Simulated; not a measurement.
# Cd4Br12Cs4, r2SCAN: a self-consistent calculation at fixed positions

Program: an electronic-structure code (development build), plane waves with its own PAW datasets. The cell is strained, with displaced atoms. It was generated, and needn't be a real material. It carries a charge of +1 e.

## Input

Lengths are in Å, energies in eV and positions fractional. Keys for the starting density, mixing and convergence are left out.

```yaml
crystal:
  lattice:
    - [3.403994, 5.846918, -0.100779]
    - [-3.433401, 5.863896, 0.01924]
    - [-0.206299, -0.080919, 11.714769]
  atoms:
    - { symbol: Cd, position: [0.011379, 0.995413, 0.981474] }
    - { symbol: Cd, position: [0.007279, 0.973015, 0.516428] }
    - { symbol: Cd, position: [0.996042, 0.016319, 0.23888] }
    - { symbol: Cd, position: [0.015191, 0.987586, 0.757912] }
    - { symbol: Br, position: [0.182378, 0.634558, 0.127931] }
    - { symbol: Br, position: [0.18872, 0.627005, 0.632284] }
    - { symbol: Br, position: [0.369825, 0.806528, 0.377204] }
    - { symbol: Br, position: [0.38609, 0.825679, 0.870069] }
    - { symbol: Br, position: [0.175415, 0.190741, 0.123331] }
    - { symbol: Br, position: [0.206216, 0.186701, 0.623176] }
    - { symbol: Br, position: [0.803469, 0.398482, 0.374203] }
    - { symbol: Br, position: [0.808283, 0.37673, 0.887132] }
    - { symbol: Br, position: [0.625096, 0.192952, 0.135052] }
    - { symbol: Br, position: [0.596794, 0.206963, 0.627238] }
    - { symbol: Br, position: [0.819187, 0.803165, 0.377594] }
    - { symbol: Br, position: [0.816976, 0.819595, 0.866338] }
    - { symbol: Cs, position: [0.668365, 0.656685, 0.126569] }
    - { symbol: Cs, position: [0.643284, 0.658815, 0.621402] }
    - { symbol: Cs, position: [0.353145, 0.323904, 0.376376] }
    - { symbol: Cs, position: [0.317546, 0.334418, 0.872908] }
kpoints:
  mp_grid: { grid: [3, 3, 2], shift: [0.5, 0.0, 0.0] }
magnetization:
  spin_polarized: false
scf:
  occupations: { method: fermi_dirac, width: 0.0281 }
  lower_state_search: "off"
hamiltonian:
  pseudopotentials: { kind: paw }
  xc: r2scan
total_charge: 1
basis:
  ecutwfc: 500
```

## Result

- Free energy: -89357.1213 eV per cell, -4467.8561 eV per atom (its zero depends on the PAW datasets)
- Energy extrapolated to zero smearing: -89357.1114 eV per cell
- Valence electrons: 199
- k-points at the start of the run: 10
- Spin: not polarised

Electrons near each atom are the smooth valence density's integral over a sphere (radii in Å: Cd 1.40, Br 1.40, Cs 1.40). The spheres may overlap, only waves up to 11 Å⁻¹ are summed, and the values aren't ionic charges.

| Atom | Electrons |
|---|---|
| Cd 1 | 18.91 |
| Cd 2 | 18.80 |
| Cd 3 | 18.86 |
| Cd 4 | 18.90 |
| Br 5 | 6.22 |
| Br 6 | 6.33 |
| Br 7 | 6.22 |
| Br 8 | 6.30 |
| Br 9 | 6.26 |
| Br 10 | 6.21 |
| Br 11 | 6.16 |
| Br 12 | 6.26 |
| Br 13 | 6.26 |
| Br 14 | 6.22 |
| Br 15 | 6.18 |
| Br 16 | 6.30 |
| Cs 17 | 6.75 |
| Cs 18 | 6.75 |
| Cs 19 | 6.75 |
| Cs 20 | 6.75 |

Long-wave Fourier components of the smooth valence density, as the integral over the cell of the density times exp(-iG·r), in electrons:

| h k l | d, Å | Re | Im |
|---|---|---|---|
| 0 0 1 | 11.709 | 1.70 | 4.20 |
| 0 1 0 | 5.916 | 57.2 | 3.00 |
| 1 0 0 | 5.889 | 57.0 | -4.23 |
| 1 1 0 | 5.855 | 59.4 | -0.93 |
| 0 0 2 | 5.854 | -1.64 | -0.30 |
| 1 0 -1 | 5.342 | 0.59 | -2.25 |
| 0 1 1 | 5.331 | -0.37 | 1.37 |
| 1 1 -1 | 5.266 | 3.60 | -6.47 |
| 0 1 -1 | 5.231 | 6.34 | -7.90 |
| 1 1 1 | 5.208 | 0.26 | -1.25 |
| 1 0 1 | 5.184 | 9.04 | 3.01 |
| 1 0 -2 | 4.231 | 3.88 | -0.95 |
| 0 1 2 | 4.211 | -4.83 | 3.44 |
| 1 1 -2 | 4.169 | -4.07 | 2.44 |

This state isn't known to be the ground state.
